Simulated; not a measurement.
# RbF3V, a composed functional: a self-consistent calculation at fixed positions

Program: an electronic-structure code (development build), plane waves with its own PAW datasets. The cell is strained, with displaced atoms. It was generated, and needn't be a real material.

## Input

Lengths are in Å, energies in eV and positions fractional. Keys for the starting density, mixing and convergence are left out.

```yaml
crystal:
  lattice:
    - [4.243359, -0.062903, 0.020013]
    - [-0.062903, 4.309577, -0.021644]
    - [0.020013, -0.021644, 4.065227]
  atoms:
    - { symbol: Rb, position: [0.990249, 0.027244, 0.955003] }
    - { symbol: F, position: [0.545953, 0.474827, 0.014147] }
    - { symbol: F, position: [0.993328, 0.504747, 0.509401] }
    - { symbol: F, position: [0.491794, 0.908965, 0.49593] }
    - { symbol: V, position: [0.454498, 0.539263, 0.442855], spin: 2.0 }
kpoints:
  mp_grid: { grid: [4, 4, 5], shift: [0, 0, 0] }
magnetization:
  spin_polarized: true
scf:
  occupations: { method: fermi_dirac }
hamiltonian:
  pseudopotentials: { kind: paw }
  xc: { exchange: pbe, correlation: pbe, exx: { coeff: 0.238 } }
basis:
  ecutwfc: 420
```

## Result

- Free energy: -8609.6420 eV per cell, -1721.9284 eV per atom (its zero depends on the PAW datasets)
- Energy extrapolated to zero smearing: -8609.6420 eV per cell
- Valence electrons: 43
- k-points at the start of the run: 42
- Spin: collinear
- Total spin moment of the cell: about 3.0 μB

Electrons near each atom are the smooth valence density's integral over a sphere (radii in Å: Rb 1.40, F 0.96, V 1.40). The spheres may overlap, only waves up to 11 Å⁻¹ are summed, and the values aren't ionic charges. The spin moments are the program's own, from other spheres that don't overlap.

| Atom | Electrons | Spin moment, μB |
|---|---|---|
| Rb 1 | 7.49 | 0.01 |
| F 2 | 6.82 | 0.04 |
| F 3 | 6.77 | 0.03 |
| F 4 | 6.95 | 0.06 |
| V 5 | 13.79 | 1.71 |

Long-wave Fourier components of the smooth valence density, as its integral over the cell times exp(-iG·r), in electrons:

| h k l | d, Å | Re | Im |
|---|---|---|---|
| 0 1 0 | 4.308 | -11.3 | 4.07 |
| 1 0 0 | 4.242 | -9.84 | -0.75 |
| 0 0 1 | 4.065 | -10.1 | -2.24 |
| 1 -1 0 | 3.068 | 6.11 | 5.30 |
| 1 1 0 | 2.979 | 7.99 | -4.12 |
| 0 1 -1 | 2.972 | 5.99 | -10.7 |
| 1 0 1 | 2.949 | 5.34 | 8.94 |
| 0 1 1 | 2.942 | 7.84 | -2.55 |
| 1 0 -1 | 2.921 | 6.90 | -0.81 |
| 1 -1 1 | 2.465 | 11.6 | -8.92 |
| 1 -1 -1 | 2.432 | 9.28 | -5.03 |
| 1 1 -1 | 2.403 | 9.45 | 4.02 |
| 1 1 1 | 2.402 | 9.53 | -0.71 |
| 0 2 0 | 2.154 | 18.0 | 1.37 |

This state isn't known to be the ground state.
